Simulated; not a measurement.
# Na2TeC2, r2SCAN with spin-orbit coupling: a self-consistent calculation at fixed positions

Program: an electronic-structure code (development build), plane waves with its own PAW datasets. The cell is strained, with displaced atoms. It was generated, and needn't be a real material.

## Input

Lengths are in Å, energies in eV and positions fractional. Keys for the starting density, mixing and convergence are left out.

```yaml
crystal:
  lattice:
    - [-3.081496, 3.020242, 2.904871]
    - [2.992938, -3.240982, 3.037024]
    - [2.917664, 3.07715, -3.125562]
  atoms:
    - { symbol: Na, position: [0.750661, 0.252135, 0.492738] }
    - { symbol: Na, position: [0.241228, 0.750912, 0.501191] }
    - { symbol: Te, position: [0.49342, 0.488202, 0.99233] }
    - { symbol: C, position: [0.902401, 0.901292, 0.001081] }
    - { symbol: C, position: [0.101434, 0.10211, 0.996008] }
kpoints:
  mp_grid: { grid: [5, 5, 5], shift: [0.0, 0.0, 0.0] }
magnetization:
  noncollinear: true
  spin_orbit: true
scf:
  occupations: { method: fermi_dirac, width: 0.0176 }
hamiltonian:
  pseudopotentials: { kind: paw_fr }
  xc: r2scan
basis:
  ecutwfc: 500
```

## Result

- Free energy: -10462.5770 eV per cell, -2092.5154 eV per atom (its zero depends on the PAW datasets)
- Energy extrapolated to zero smearing: -10462.5770 eV per cell
- Valence electrons: 42
- k-points at the start of the run: 63
- Spin: spinor wavefunctions, with every site's spin moment under 0.01 μB

Electrons near each atom are the smooth valence density's integral over a sphere (radii in Å: Na 1.40, Te 1.40, C 1.06). The spheres may overlap, only waves up to 11 Å⁻¹ are summed, and the values aren't ionic charges.

| Atom | Electrons |
|---|---|
| Na 1 | 8.15 |
| Na 2 | 8.16 |
| Te 3 | 14.12 |
| C 4 | 4.31 |
| C 5 | 4.33 |

Long-wave Fourier components of the smooth valence density, as its integral over the cell times exp(-iG·r), in electrons:

| h k l | d, Å | Re | Im |
|---|---|---|---|
| 0 1 -1 | 4.411 | -6.71 | -0.42 |
| 1 -1 0 | 4.358 | 3.59 | -0.94 |
| 1 0 -1 | 4.253 | -7.83 | -0.01 |
| 0 0 1 | 4.120 | 3.19 | 0.34 |
| 0 1 0 | 4.115 | -6.84 | -0.91 |
| 1 0 0 | 4.094 | -6.34 | -0.52 |
| 1 -1 1 | 3.039 | 27.4 | 0.90 |
| 1 1 -1 | 2.964 | -2.22 | 0.64 |
| 1 -1 -1 | 2.951 | 26.8 | -0.57 |
| 1 -2 1 | 2.558 | -4.89 | 0.52 |
| 1 1 -2 | 2.494 | 21.2 | -0.17 |
| 0 1 -2 | 2.488 | -5.47 | 0.13 |
| 0 2 -1 | 2.485 | 21.2 | 0.28 |
| 1 -2 0 | 2.471 | -4.91 | 0.82 |

This state isn't known to be the ground state.
